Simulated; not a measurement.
# Hg6Zn8Na2, r2SCAN: a self-consistent calculation at fixed positions

Program: an electronic-structure code (development build), plane waves with its own PAW datasets. The cell is disordered. It was generated, and needn't be a real material.

## Input

Lengths are in Å, energies in eV and positions fractional. Keys for the starting density, mixing and convergence are left out.

```yaml
crystal:
  lattice:
    - [7.643715, 0.260479, -1.204834]
    - [2.260671, 8.310317, 1.305639]
    - [0.657179, -0.71654, 5.947449]
  atoms:
    - { symbol: Hg, position: [0.541672, 0.80345, 0.399323] }
    - { symbol: Hg, position: [0.506462, 0.472007, 0.333104] }
    - { symbol: Hg, position: [0.047383, 0.286979, 0.294854] }
    - { symbol: Hg, position: [0.704568, 0.923809, 0.756598] }
    - { symbol: Hg, position: [0.435493, 0.149368, 0.458692] }
    - { symbol: Hg, position: [0.827683, 0.157833, 0.524722] }
    - { symbol: Zn, position: [0.224551, 0.43629, 0.597566] }
    - { symbol: Zn, position: [0.350593, 0.00794, 0.883313] }
    - { symbol: Zn, position: [0.992067, 0.084937, 0.961117] }
    - { symbol: Zn, position: [0.246653, 0.767529, 0.132719] }
    - { symbol: Zn, position: [0.707587, 0.020142, 0.176859] }
    - { symbol: Zn, position: [0.045071, 0.724051, 0.723186] }
    - { symbol: Zn, position: [0.848901, 0.509237, 0.577695] }
    - { symbol: Zn, position: [0.29641, 0.31744, 0.033624] }
    - { symbol: Na, position: [0.81541, 0.61742, 0.078005] }
    - { symbol: Na, position: [0.63178, 0.347823, 0.875141] }
kpoints:
  mp_grid: { grid: [3, 2, 3], shift: [0.0, 0.0, 0.5] }
magnetization:
  spin_polarized: false
scf:
  occupations: { method: fermi_dirac }
  lower_state_search: "off"
hamiltonian:
  pseudopotentials: { kind: paw }
  xc: r2scan
basis:
  ecutwfc: 500
```

## Result

- Free energy: -112546.0207 eV per cell, -7034.1263 eV per atom (its zero depends on the PAW datasets)
- Energy extrapolated to zero smearing: -112545.9190 eV per cell
- Valence electrons: 234
- k-points at the start of the run: 10
- Spin: not polarised

Electrons near each atom are the smooth valence density's integral over a sphere (radii in Å: Hg 1.40, Zn 1.40, Na 1.40). The spheres may overlap, only waves up to 11 Å⁻¹ are summed, and the values aren't ionic charges.

| Atom | Electrons |
|---|---|
| Hg 1 | 18.59 |
| Hg 2 | 18.58 |
| Hg 3 | 18.68 |
| Hg 4 | 18.69 |
| Hg 5 | 18.63 |
| Hg 6 | 18.68 |
| Zn 7 | 11.07 |
| Zn 8 | 10.98 |
| Zn 9 | 11.00 |
| Zn 10 | 10.92 |
| Zn 11 | 11.11 |
| Zn 12 | 10.94 |
| Zn 13 | 11.01 |
| Zn 14 | 11.08 |
| Na 15 | 8.25 |
| Na 16 | 8.29 |

Long-wave Fourier components of the smooth valence density, as its integral over the cell times exp(-iG·r), in electrons:

| h k l | d, Å | Re | Im |
|---|---|---|---|
| 0 1 0 | 8.373 | 15.5 | -26.6 |
| 1 0 0 | 7.448 | -16.6 | 15.9 |
| 1 1 0 | 6.501 | -18.2 | 8.60 |
| 0 0 1 | 6.000 | -27.7 | -13.0 |
| 0 1 1 | 5.070 | 0.62 | 29.0 |
| 1 -1 0 | 4.944 | -0.13 | 27.9 |
| 1 0 -1 | 4.839 | 28.3 | -34.6 |
| 0 1 -1 | 4.705 | 25.6 | -2.55 |
| 1 0 1 | 4.522 | 3.11 | 2.64 |
| 1 1 1 | 4.411 | -15.7 | -7.80 |
| 1 1 -1 | 4.407 | 36.1 | 9.41 |
| 0 2 0 | 4.187 | -0.01 | 5.46 |
| 1 2 0 | 4.158 | -5.56 | 1.90 |
| 1 -1 -1 | 4.001 | -6.73 | -8.54 |

This state isn't known to be the ground state.
